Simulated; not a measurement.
# Al2N2, a composed functional: a self-consistent calculation at fixed positions

Program: an electronic-structure code (development build), plane waves with its own PAW datasets. The cell is strained, with displaced atoms. It was generated, and needn't be a real material.

## Input

Lengths are in Å, energies in eV and positions fractional. Keys for the starting density, mixing and convergence are left out.

```yaml
crystal:
  lattice:
    - [-2.008443, 3.884298, 1.914098]
    - [2.04055, 0.017262, 1.911682]
    - [2.088806, 1.997828, -0.030995]
  atoms:
    - { symbol: Al, position: [0.969866, 0.996362, 0.03927] }
    - { symbol: Al, position: [0.472639, 0.526912, 0.021605] }
    - { symbol: "N", position: [0.258181, 0.773542, 0.477327] }
    - { symbol: "N", position: [0.749921, 0.278208, 0.485707] }
kpoints:
  mp_grid: { grid: [3, 5, 5], shift: [0, 0, 0] }
magnetization:
  spin_polarized: false
scf:
  occupations: { method: fermi_dirac, width: 0.071 }
hamiltonian:
  pseudopotentials: { kind: paw }
  xc: { preset: r2scan0, exx: 0.093 }
basis:
  ecutwfc: 500
```

## Result

The hybrid ran on the mesh above. Its free energy and density were then corrected to a 4×8×8 mesh, by adding the change that an r2SCAN run showed between the two meshes.

- Free energy: -1855.5727 eV per cell, -463.8932 eV per atom (its zero depends on the PAW datasets)
- Valence electrons: 16
- k-points at the start of the run: 38
- Spin: not polarised

Electrons near each atom are the smooth valence density's integral over a sphere (radii in Å: Al 1.40, N 1.02). The spheres may overlap, only waves up to 11 Å⁻¹ are summed, and the values aren't ionic charges.

| Atom | Electrons |
|---|---|
| Al 1 | 3.78 |
| Al 2 | 3.90 |
| N 3 | 5.36 |
| N 4 | 5.38 |

Long-wave Fourier components of the smooth valence density, as its integral over the cell times exp(-iG·r), in electrons:

| h k l | d, Å | Re | Im |
|---|---|---|---|
| 1 0 0 | 4.528 | -0.24 | 0.02 |
| 0 1 1 | 2.461 | 0.25 | 0.01 |
| 1 0 1 | 2.408 | -0.01 | -0.02 |
| 0 0 1 | 2.336 | -5.45 | -0.75 |
| 0 1 0 | 2.335 | -0.09 | 0.04 |
| 1 1 1 | 2.287 | -5.35 | 0.39 |
| 2 0 0 | 2.264 | -5.30 | 0.38 |
| 1 -1 0 | 2.264 | -5.25 | -0.70 |
| 1 -1 -1 | 2.056 | 4.49 | 0.06 |
| 2 0 1 | 1.965 | 4.00 | 0.24 |
| 1 1 0 | 1.927 | 3.71 | -0.79 |
| 1 0 -1 | 1.851 | 0.20 | -0.04 |
| 2 -1 0 | 1.812 | 0.24 | 0.03 |
| 2 1 1 | 1.782 | 0.03 | -0.02 |

This state isn't known to be the ground state.
